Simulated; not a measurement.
# BaMoP2O8, PBE: a self-consistent calculation at fixed positions

Program: an electronic-structure code (development build), plane waves with its own PAW datasets. The cell is disordered. It was generated, and needn't be a real material.

## Input

Lengths are in Å, energies in eV and positions fractional. Keys for the starting density, mixing and convergence are left out.

```yaml
crystal:
  lattice:
    - [6.665993, -0.591619, -0.045311]
    - [-0.510006, 5.874272, 0.302347]
    - [0.062354, 1.271411, 4.928965]
  atoms:
    - { symbol: Ba, position: [0.466269, 0.936266, 0.965054] }
    - { symbol: Mo, position: [0.184752, 0.428295, 0.783439] }
    - { symbol: P, position: [0.358123, 0.353992, 0.314106] }
    - { symbol: P, position: [0.733415, 0.776014, 0.517118] }
    - { symbol: O, position: [0.124304, 0.855483, 0.507796] }
    - { symbol: O, position: [0.645906, 0.200633, 0.366479] }
    - { symbol: O, position: [0.765783, 0.541896, 0.166205] }
    - { symbol: O, position: [0.956457, 0.716341, 0.851761] }
    - { symbol: O, position: [0.022783, 0.867714, 0.141642] }
    - { symbol: O, position: [0.581191, 0.474112, 0.881355] }
    - { symbol: O, position: [0.017771, 0.406546, 0.250683] }
    - { symbol: O, position: [0.842634, 0.238051, 0.649915] }
kpoints:
  mp_grid: { grid: [3, 3, 4], shift: [0.0, 0.5, 0.5] }
magnetization:
  spin_polarized: false
scf:
  occupations: { method: fermi_dirac }
  lower_state_search: "off"
hamiltonian:
  pseudopotentials: { kind: paw }
  xc: pbe
basis:
  ecutwfc: 420
```

## Result

- Free energy: -16927.8429 eV per cell, -1410.6536 eV per atom (its zero depends on the PAW datasets)
- Energy extrapolated to zero smearing: -16927.6676 eV per cell
- Valence electrons: 82
- k-points at the start of the run: 18
- Spin: not polarised

Electrons near each atom are the smooth valence density's integral over a sphere (radii in Å: Ba 1.40, Mo 1.40, P 1.39, O 0.95). The spheres may overlap, only waves up to 11 Å⁻¹ are summed, and the values aren't ionic charges.

| Atom | Electrons |
|---|---|
| Ba 1 | 7.31 |
| Mo 2 | 11.90 |
| P 3 | 4.01 |
| P 4 | 3.71 |
| O 5 | 5.28 |
| O 6 | 5.30 |
| O 7 | 5.20 |
| O 8 | 5.27 |
| O 9 | 5.23 |
| O 10 | 5.34 |
| O 11 | 5.24 |
| O 12 | 5.25 |

Long-wave Fourier components of the smooth valence density, as its integral over the cell times exp(-iG·r), in electrons:

| h k l | d, Å | Re | Im |
|---|---|---|---|
| 1 0 0 | 6.585 | 10.4 | 1.83 |
| 0 1 0 | 5.548 | -12.7 | -1.31 |
| 0 0 1 | 4.857 | 4.91 | 3.61 |
| 1 -1 0 | 4.671 | -4.90 | -6.00 |
| 0 1 1 | 4.356 | -6.14 | 1.81 |
| 1 0 1 | 3.981 | 3.32 | -1.16 |
| 1 1 0 | 3.914 | -1.94 | 7.17 |
| 1 0 -1 | 3.841 | -9.73 | -1.67 |
| 1 -1 -1 | 3.824 | 14.1 | -5.02 |
| 1 1 1 | 3.469 | -12.0 | -4.14 |
| 2 0 0 | 3.293 | 3.46 | -10.6 |
| 0 1 -1 | 3.210 | -5.94 | 10.8 |
| 2 -1 0 | 3.082 | 8.09 | -3.99 |
| 1 -1 1 | 3.042 | -4.61 | -1.59 |

This state isn't known to be the ground state.
